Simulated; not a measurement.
# Ba2Si2Zn2, a composed functional: a self-consistent calculation at fixed positions

Program: an electronic-structure code (development build), plane waves with its own PAW datasets. The cell is a slab in vacuum. It was generated, and needn't be a real material.

## Input

Lengths are in Å, energies in eV and positions fractional. Keys for the starting density, mixing and convergence are left out.

```yaml
crystal:
  lattice:
    - [4.335808, 0.0, 0.0]
    - [0.214704, -9.584411, 0.0]
    - [0.0, 0.0, 13.921675]
  atoms:
    - { symbol: Ba, position: [0.4309, 0.024879, 0.231489] }
    - { symbol: Ba, position: [0.447883, 0.463227, 0.225122] }
    - { symbol: Si, position: [0.462487, 0.24865, 0.064143] }
    - { symbol: Si, position: [0.948998, 0.750558, 0.141055] }
    - { symbol: Zn, position: [0.443995, 0.759291, 0.046549] }
    - { symbol: Zn, position: [0.906871, 0.250587, 0.133448] }
kpoints:
  mp_grid: { grid: [4, 2, 1], shift: [0.5, 0.5, 0.0] }
magnetization:
  spin_polarized: false
scf:
  occupations: { method: fermi_dirac }
  lower_state_search: "off"
hamiltonian:
  pseudopotentials: { kind: paw }
  xc: { exchange: { rpbe: 0.42, b88: 0.58 }, correlation: lyp }
basis:
  ecutwfc: 420
```

## Result

- Free energy: -19856.1539 eV per cell, -3309.3590 eV per atom (its zero depends on the PAW datasets)
- Energy extrapolated to zero smearing: -19856.0885 eV per cell
- Valence electrons: 52
- k-points at the start of the run: 4
- Spin: not polarised

Electrons near each atom are the smooth valence density's integral over a sphere (radii in Å: Ba 1.40, Si 1.40, Zn 1.40). The spheres may overlap, only waves up to 11 Å⁻¹ are summed, and the values aren't ionic charges.

| Atom | Electrons |
|---|---|
| Ba 1 | 7.35 |
| Ba 2 | 7.37 |
| Si 3 | 3.26 |
| Si 4 | 3.04 |
| Zn 5 | 11.03 |
| Zn 6 | 11.45 |

Long-wave Fourier components of the smooth valence density, as its integral over the cell times exp(-iG·r), in electrons:

| h k l | d, Å | Re | Im |
|---|---|---|---|
| 0 0 1 | 13.922 | 27.9 | -35.1 |
| 0 1 0 | 9.584 | 0.79 | -3.38 |
| 0 1 1 | 7.894 | -6.56 | 1.40 |
| 0 1 -1 | 7.894 | 7.24 | 2.07 |
| 0 0 2 | 6.961 | -5.48 | -27.2 |
| 0 1 2 | 5.632 | -4.47 | 10.1 |
| 0 1 -2 | 5.632 | 5.04 | 9.81 |
| 0 2 0 | 4.792 | -14.2 | 2.09 |
| 0 0 3 | 4.641 | -8.15 | -5.90 |
| 0 2 1 | 4.531 | -17.1 | 4.05 |
| 0 2 -1 | 4.531 | -19.5 | -1.33 |
| 1 0 0 | 4.335 | -11.2 | -1.77 |
| 0 1 3 | 4.177 | 3.65 | 12.4 |
| 0 1 -3 | 4.177 | -1.77 | 12.6 |

This state isn't known to be the ground state.
